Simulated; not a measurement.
# TiNaS2, a composed functional: a self-consistent calculation at fixed positions

Program: an electronic-structure code (development build), plane waves with its own PAW datasets. The cell is strained, with displaced atoms. It was generated, and needn't be a real material.

## Input

Lengths are in Å, energies in eV and positions fractional. Keys for the starting density, mixing and convergence are left out.

```yaml
crystal:
  lattice:
    - [1.668723, 3.014266, 0.004449]
    - [-1.739385, 3.055062, 0.010016]
    - [-1.726838, 1.048464, 6.925245]
  atoms:
    - { symbol: Ti, position: [0.021237, 0.963385, 0.001326], spin: 1.0 }
    - { symbol: Na, position: [0.499588, 0.017962, 0.485092] }
    - { symbol: S, position: [0.279656, 0.444512, 0.836208] }
    - { symbol: S, position: [0.747081, 0.515707, 0.192801] }
kpoints:
  mp_grid: { grid: [6, 6, 3], shift: [0, 0, 0] }
magnetization:
  spin_polarized: true
scf:
  occupations: { method: cold, width: 0.0698 }
hamiltonian:
  pseudopotentials: { kind: paw }
  xc:
    exchange: pbe
    correlation: pbe
    exx: { coeff: 0.186, omega: 0.241 }
basis:
  ecutwfc: 420
```

## Result

- Free energy: -5795.4734 eV per cell, -1448.8684 eV per atom (its zero depends on the PAW datasets)
- Energy extrapolated to zero smearing: -5795.4734 eV per cell
- Valence electrons: 33
- k-points at the start of the run: 56
- Spin: collinear
- Total spin moment of the cell: about 1.0 μB

Electrons near each atom are the smooth valence density's integral over a sphere (radii in Å: Ti 1.40, Na 1.40, S 1.32). The spheres may overlap, only waves up to 11 Å⁻¹ are summed, and the values aren't ionic charges. The spin moments are the program's own, from other spheres that don't overlap.

| Atom | Electrons | Spin moment, μB |
|---|---|---|
| Ti 1 | 11.45 | 0.63 |
| Na 2 | 8.25 | 0.01 |
| S 3 | 5.67 | 0.00 |
| S 4 | 5.58 | -0.01 |

Long-wave Fourier components of the smooth valence density, as its integral over the cell times exp(-iG·r), in electrons:

| h k l | d, Å | Re | Im |
|---|---|---|---|
| 0 0 1 | 6.920 | 6.99 | -1.30 |
| 0 0 2 | 3.460 | 10.7 | 1.95 |
| 1 1 0 | 3.000 | 0.02 | 1.42 |
| 0 1 1 | 2.973 | -0.75 | 1.70 |
| 1 1 1 | 2.916 | 8.83 | 0.80 |
| 1 0 0 | 2.912 | -0.02 | -0.93 |
| 0 1 0 | 2.879 | 8.53 | 0.27 |
| 1 0 -1 | 2.830 | 8.83 | -1.52 |
| 1 1 -1 | 2.614 | 16.0 | -0.12 |
| 0 1 2 | 2.604 | 15.7 | 1.64 |
| 1 0 1 | 2.559 | 15.7 | -0.88 |
| 1 1 2 | 2.455 | -2.43 | 0.38 |
| 0 1 -1 | 2.427 | -2.13 | 2.23 |
| 1 0 -2 | 2.401 | -2.32 | 0.17 |

This state isn't known to be the ground state.
